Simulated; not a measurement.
# S6CoReSr2, a composed functional: a self-consistent calculation at fixed positions

Program: an electronic-structure code (development build), plane waves with its own PAW datasets. The cell is a known structure type with other elements put in, at an estimated volume. It was generated, and needn't be a real material.

## Input

Lengths are in Å, energies in eV and positions fractional. Keys for the starting density, mixing and convergence are left out.

```yaml
crystal:
  lattice:
    - [0.0, 6.382099, 0.0]
    - [6.382099, 0.0, 0.0]
    - [3.19105, 3.19105, -4.561117]
  atoms:
    - { symbol: S, position: [0.2282, 0.2897, 0.0] }
    - { symbol: S, position: [0.2897, 0.7718, 0.0] }
    - { symbol: S, position: [0.7718, 0.7103, 0.0] }
    - { symbol: S, position: [0.7103, 0.2282, 0.0] }
    - { symbol: Co, position: [0.0, 0.0, 0.0] }
    - { symbol: Re, position: [0.5, 0.5, 0.0] }
    - { symbol: Sr, position: [0.75, 0.25, 0.5] }
    - { symbol: Sr, position: [0.25, 0.75, 0.5] }
    - { symbol: S, position: [0.2575, 0.2575, 0.485] }
    - { symbol: S, position: [0.7425, 0.7425, 0.515] }
kpoints:
  mp_grid: { grid: [4, 4, 4], shift: [0.0, 0.0, 0.5] }
magnetization:
  spin_polarized: false
scf:
  occupations: { method: gaussian, width: 0.2181 }
  lower_state_search: "off"
hamiltonian:
  pseudopotentials: { kind: paw }
  xc: { exchange: { b88: 0.72, pbe: 0.28 }, correlation: pbe }
basis:
  ecutwfc: 420
```

## Result

- Free energy: -28567.3968 eV per cell, -2856.7397 eV per atom (its zero depends on the PAW datasets)
- Energy extrapolated to zero smearing: -28567.2933 eV per cell
- Valence electrons: 88
- k-points at the start of the run: 12
- Spin: not polarised

Electrons near each atom are the smooth valence density's integral over a sphere (radii in Å: S 1.32, Co 1.39, Re 1.40, Sr 1.40). The spheres may overlap, only waves up to 11 Å⁻¹ are summed, and the values aren't ionic charges.

| Atom | Electrons |
|---|---|
| S 1 | 5.62 |
| S 2 | 5.62 |
| S 3 | 5.62 |
| S 4 | 5.62 |
| Co 5 | 16.79 |
| Re 6 | 14.60 |
| Sr 7 | 8.03 |
| Sr 8 | 8.03 |
| S 9 | 5.60 |
| S 10 | 5.60 |

Long-wave Fourier components of the smooth valence density, as its integral over the cell times exp(-iG·r), in electrons:

| h k l | d, Å | Re | Im |
|---|---|---|---|
| 0 1 0 | 5.229 | 1.74 | 0.00 |
| 1 0 0 | 5.229 | 1.74 | 0.00 |
| 0 1 1 | 5.229 | 1.74 | 0.00 |
| 1 0 1 | 5.229 | 1.74 | 0.00 |
| 0 0 1 | 4.561 | 21.0 | 0.00 |
| 1 1 1 | 4.513 | 20.3 | 0.00 |
| 1 -1 0 | 4.513 | 20.3 | 0.00 |
| 1 1 0 | 3.208 | 25.2 | 0.00 |
| 1 -1 1 | 3.208 | 25.2 | 0.00 |
| 1 -1 -1 | 3.208 | 25.2 | 0.00 |
| 1 1 2 | 3.208 | 25.2 | 0.00 |
| 0 2 1 | 3.191 | 26.6 | 0.00 |
| 2 0 1 | 3.191 | 26.6 | 0.00 |
| 0 1 -1 | 2.745 | 4.71 | 0.00 |

This state isn't known to be the ground state.
